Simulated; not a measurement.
# Li16Ge8Hf4, r2SCAN: a self-consistent calculation at fixed positions

Program: an electronic-structure code (development build), plane waves with its own PAW datasets. The cell is disordered. It was generated, and needn't be a real material.

## Input

Lengths are in Å, energies in eV and positions fractional. Keys for the starting density, mixing and convergence are left out.

```yaml
crystal:
  lattice:
    - [7.635936, 0.33745, -0.802325]
    - [0.334355, 8.465009, -0.190542]
    - [0.250503, 1.718352, 7.825812]
  atoms:
    - { symbol: Li, position: [0.228894, 0.893104, 0.480201] }
    - { symbol: Li, position: [0.827141, 0.686597, 0.270302] }
    - { symbol: Li, position: [0.906579, 0.452075, 0.554777] }
    - { symbol: Li, position: [0.606112, 0.487632, 0.37924] }
    - { symbol: Li, position: [0.528921, 0.945209, 0.371807] }
    - { symbol: Li, position: [0.996436, 0.493174, 0.110479] }
    - { symbol: Li, position: [0.358562, 0.338375, 0.229217] }
    - { symbol: Li, position: [0.722991, 0.059508, 0.017332] }
    - { symbol: Li, position: [0.247185, 0.700882, 0.212912] }
    - { symbol: Li, position: [0.366581, 0.183289, 0.948764] }
    - { symbol: Li, position: [0.964737, 0.128788, 0.52144] }
    - { symbol: Li, position: [0.516563, 0.672816, 0.586612] }
    - { symbol: Li, position: [0.180065, 0.019784, 0.784903] }
    - { symbol: Li, position: [0.055285, 0.34165, 0.86125] }
    - { symbol: Li, position: [0.336262, 0.154712, 0.514562] }
    - { symbol: Li, position: [0.805864, 0.5757, 0.821953] }
    - { symbol: Ge, position: [0.139363, 0.007399, 0.099666] }
    - { symbol: Ge, position: [0.105284, 0.734746, 0.922361] }
    - { symbol: Ge, position: [0.78019, 0.812468, 0.568107] }
    - { symbol: Ge, position: [0.061298, 0.686069, 0.638226] }
    - { symbol: Ge, position: [0.455783, 0.889494, 0.089299] }
    - { symbol: Ge, position: [0.867425, 0.970495, 0.306429] }
    - { symbol: Ge, position: [0.881393, 0.95185, 0.792009] }
    - { symbol: Ge, position: [0.726615, 0.34947, 0.060688] }
    - { symbol: Hf, position: [0.270485, 0.470826, 0.519676] }
    - { symbol: Hf, position: [0.402959, 0.523594, 0.904847] }
    - { symbol: Hf, position: [0.533846, 0.928414, 0.762531] }
    - { symbol: Hf, position: [0.628644, 0.293096, 0.715213] }
kpoints:
  mp_grid: { grid: [3, 2, 3], shift: [0.0, 0.0, 0.0] }
magnetization:
  spin_polarized: false
scf:
  occupations: { method: cold, width: 0.2603 }
  lower_state_search: "off"
hamiltonian:
  pseudopotentials: { kind: paw }
  xc: r2scan
basis:
  ecutwfc: 500
```

## Result

- Free energy: -100630.8845 eV per cell, -3593.9602 eV per atom (its zero depends on the PAW datasets)
- Energy extrapolated to zero smearing: -100630.8938 eV per cell
- Valence electrons: 264
- k-points at the start of the run: 10
- Spin: not polarised

Electrons near each atom are the smooth valence density's integral over a sphere (radii in Å: Li 1.40, Ge 1.40, Hf 1.40). The spheres may overlap, only waves up to 11 Å⁻¹ are summed, and the values aren't ionic charges.

| Atom | Electrons |
|---|---|
| Li 1 | 2.77 |
| Li 2 | 2.57 |
| Li 3 | 2.87 |
| Li 4 | 2.70 |
| Li 5 | 2.88 |
| Li 6 | 2.74 |
| Li 7 | 2.66 |
| Li 8 | 3.08 |
| Li 9 | 2.93 |
| Li 10 | 2.92 |
| Li 11 | 2.74 |
| Li 12 | 3.05 |
| Li 13 | 3.02 |
| Li 14 | 2.60 |
| Li 15 | 2.86 |
| Li 16 | 2.92 |
| Ge 17 | 12.81 |
| Ge 18 | 13.14 |
| Ge 19 | 13.36 |
| Ge 20 | 13.24 |
| Ge 21 | 12.99 |
| Ge 22 | 12.92 |
| Ge 23 | 13.19 |
| Ge 24 | 12.84 |
| Hf 25 | 23.86 |
| Hf 26 | 23.77 |
| Hf 27 | 23.95 |
| Hf 28 | 23.79 |

Long-wave Fourier components of the smooth valence density, as its integral over the cell times exp(-iG·r), in electrons:

| h k l | d, Å | Re | Im |
|---|---|---|---|
| 0 1 0 | 8.273 | 5.08 | 24.7 |
| 0 0 1 | 7.840 | 11.3 | 63.7 |
| 1 0 0 | 7.633 | -25.1 | -0.42 |
| 0 1 1 | 6.360 | 6.78 | -11.2 |
| 1 1 0 | 5.910 | 29.7 | 55.5 |
| 1 0 -1 | 5.701 | -3.21 | 20.6 |
| 1 -1 0 | 5.351 | -2.28 | 11.4 |
| 1 0 1 | 5.263 | -24.5 | -31.5 |
| 0 1 -1 | 5.196 | 18.8 | 9.11 |
| 1 1 1 | 4.914 | -3.92 | -32.2 |
| 1 -1 -1 | 4.858 | -18.5 | -1.84 |
| 1 1 -1 | 4.546 | 63.9 | -34.9 |
| 0 2 0 | 4.136 | 41.3 | 52.0 |
| 1 -1 1 | 4.082 | -17.2 | -31.3 |

This state isn't known to be the ground state.
